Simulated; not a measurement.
# Se2Y, r2SCAN: a self-consistent calculation at fixed positions

Program: an electronic-structure code (development build), plane waves with its own PAW datasets. The cell is a known structure type with other elements put in, at an estimated volume. It was generated, and needn't be a real material.

## Input

Lengths are in Å, energies in eV and positions fractional. Keys for the starting density, mixing and convergence are left out.

```yaml
crystal:
  lattice:
    - [3.528378, 0.0, 0.0]
    - [-1.764189, 3.05567, 0.0]
    - [-1.764189, 1.018557, 6.92814]
  atoms:
    - { symbol: Se, position: [0.7497, 0.2503, 0.249] }
    - { symbol: "Y", position: [0.3333, 0.6667, 0.0] }
    - { symbol: Se, position: [0.5833, 0.4167, 0.75] }
kpoints:
  mp_grid: { grid: [6, 6, 3], shift: [0.0, 0.0, 0.0] }
magnetization:
  spin_polarized: false
scf:
  occupations: { method: fermi_dirac }
  lower_state_search: "off"
hamiltonian:
  pseudopotentials: { kind: paw }
  xc: r2scan
basis:
  ecutwfc: 500
```

## Result

- Free energy: -14818.8660 eV per cell, -4939.6220 eV per atom (its zero depends on the PAW datasets)
- Energy extrapolated to zero smearing: -14818.8052 eV per cell
- Valence electrons: 43
- k-points at the start of the run: 34
- Spin: not polarised

Electrons near each atom are the smooth valence density's integral over a sphere (radii in Å: Se 1.40, Y 1.40). The spheres may overlap, only waves up to 11 Å⁻¹ are summed, and the values aren't ionic charges.

| Atom | Electrons |
|---|---|
| Se 1 | 15.14 |
| Y 2 | 9.22 |
| Se 3 | 15.14 |

Long-wave Fourier components of the smooth valence density, as its integral over the cell times exp(-iG·r), in electrons:

| h k l | d, Å | Re | Im |
|---|---|---|---|
| 0 0 1 | 6.928 | 9.28 | 0.00 |
| 0 0 2 | 3.464 | -17.6 | -0.15 |
| 0 1 0 | 3.023 | -12.3 | -11.9 |
| 1 0 0 | 3.023 | -12.3 | 11.9 |
| 1 -1 -1 | 3.023 | -12.3 | -11.9 |
| 1 0 -1 | 2.932 | -8.05 | 4.97 |
| 0 1 1 | 2.932 | -8.05 | -4.97 |
| 1 -1 0 | 2.932 | -8.05 | -4.96 |
| 0 1 -1 | 2.634 | 2.59 | 12.3 |
| 1 0 1 | 2.634 | 2.59 | -12.3 |
| 1 -1 -2 | 2.634 | 2.58 | 12.3 |
| 0 1 2 | 2.462 | 5.88 | 17.6 |
| 1 0 -2 | 2.462 | 5.88 | -17.6 |
| 1 -1 1 | 2.462 | 5.88 | 17.6 |

This state isn't known to be the ground state.
